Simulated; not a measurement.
# Gd2S2Br2, a composed functional: a self-consistent calculation at fixed positions

Program: an electronic-structure code (development build), plane waves with its own PAW datasets. The cell is a known structure type with other elements put in, at an estimated volume. It was generated, and needn't be a real material.

## Input

Lengths are in Å, energies in eV and positions fractional. Keys for the starting density, mixing and convergence are left out.

```yaml
crystal:
  lattice:
    - [4.242137, 0.0, 0.0]
    - [0.0, 4.242137, 0.0]
    - [0.0, 0.0, 8.046015]
  atoms:
    - { symbol: Gd, position: [0.0, 0.5, 0.16], spin: 7.0 }
    - { symbol: Gd, position: [0.5, 0.0, 0.84], spin: 7.0 }
    - { symbol: S, position: [0.0, 0.0, 0.0] }
    - { symbol: S, position: [0.5, 0.5, 0.0] }
    - { symbol: Br, position: [0.0, 0.5, 0.64] }
    - { symbol: Br, position: [0.5, 0.0, 0.36] }
kpoints:
  mp_grid: { grid: [3, 3, 1], shift: [0, 0, 0] }
magnetization:
  spin_polarized: true
scf:
  occupations: { method: fermi_dirac }
  lower_state_search: full
hamiltonian:
  pseudopotentials: { kind: paw }
  xc:
    exchange: pbe
    correlation: pbe
    exx: { coeff: 0.144, omega: 0.309 }
basis:
  ecutwfc: 420
```

## Result

The hybrid ran on the mesh above. Its free energy and density were then corrected to a 4×4×3 mesh, by adding the change that a PBE run showed between the two meshes.

- Free energy: -26050.1884 eV per cell, -4341.6981 eV per atom (its zero depends on the PAW datasets)
- Valence electrons: 62
- Spin: collinear
- Total spin moment of the cell: about 0.0 μB

Electrons near each atom are the smooth valence density's integral over a sphere (radii in Å: Gd 1.40, S 1.32, Br 1.40). The spheres may overlap, only waves up to 11 Å⁻¹ are summed, and the values aren't ionic charges. The spin moments are the program's own, from other spheres that don't overlap.

| Atom | Electrons | Spin moment, μB |
|---|---|---|
| Gd 1 | 15.94 | 6.89 |
| Gd 2 | 15.94 | -6.89 |
| S 3 | 5.84 | 0.00 |
| S 4 | 5.84 | 0.00 |
| Br 5 | 6.06 | 0.01 |
| Br 6 | 6.06 | -0.01 |

Long-wave Fourier components of the smooth valence density, as its integral over the cell times exp(-iG·r), in electrons:

| h k l | d, Å | Re | Im |
|---|---|---|---|
| 0 0 1 | 8.046 | 20.3 | 0.00 |
| 0 0 2 | 4.023 | -4.44 | 0.00 |
| 0 1 1 | 3.752 | 0.00 | 14.3 |
| 0 1 -1 | 3.752 | 0.00 | -14.3 |
| 1 0 1 | 3.752 | 0.00 | -14.3 |
| 1 0 -1 | 3.752 | 0.00 | 14.3 |
| 1 1 0 | 3.000 | -21.0 | 0.00 |
| 1 -1 0 | 3.000 | -21.0 | 0.00 |
| 0 1 2 | 2.919 | 0.00 | 23.9 |
| 0 1 -2 | 2.919 | 0.00 | -23.9 |
| 1 0 2 | 2.919 | 0.00 | -23.9 |
| 1 0 -2 | 2.919 | 0.00 | 23.9 |
| 1 1 1 | 2.811 | -2.50 | 0.00 |
| 1 1 -1 | 2.811 | -2.50 | 0.00 |

This state isn't known to be the ground state.
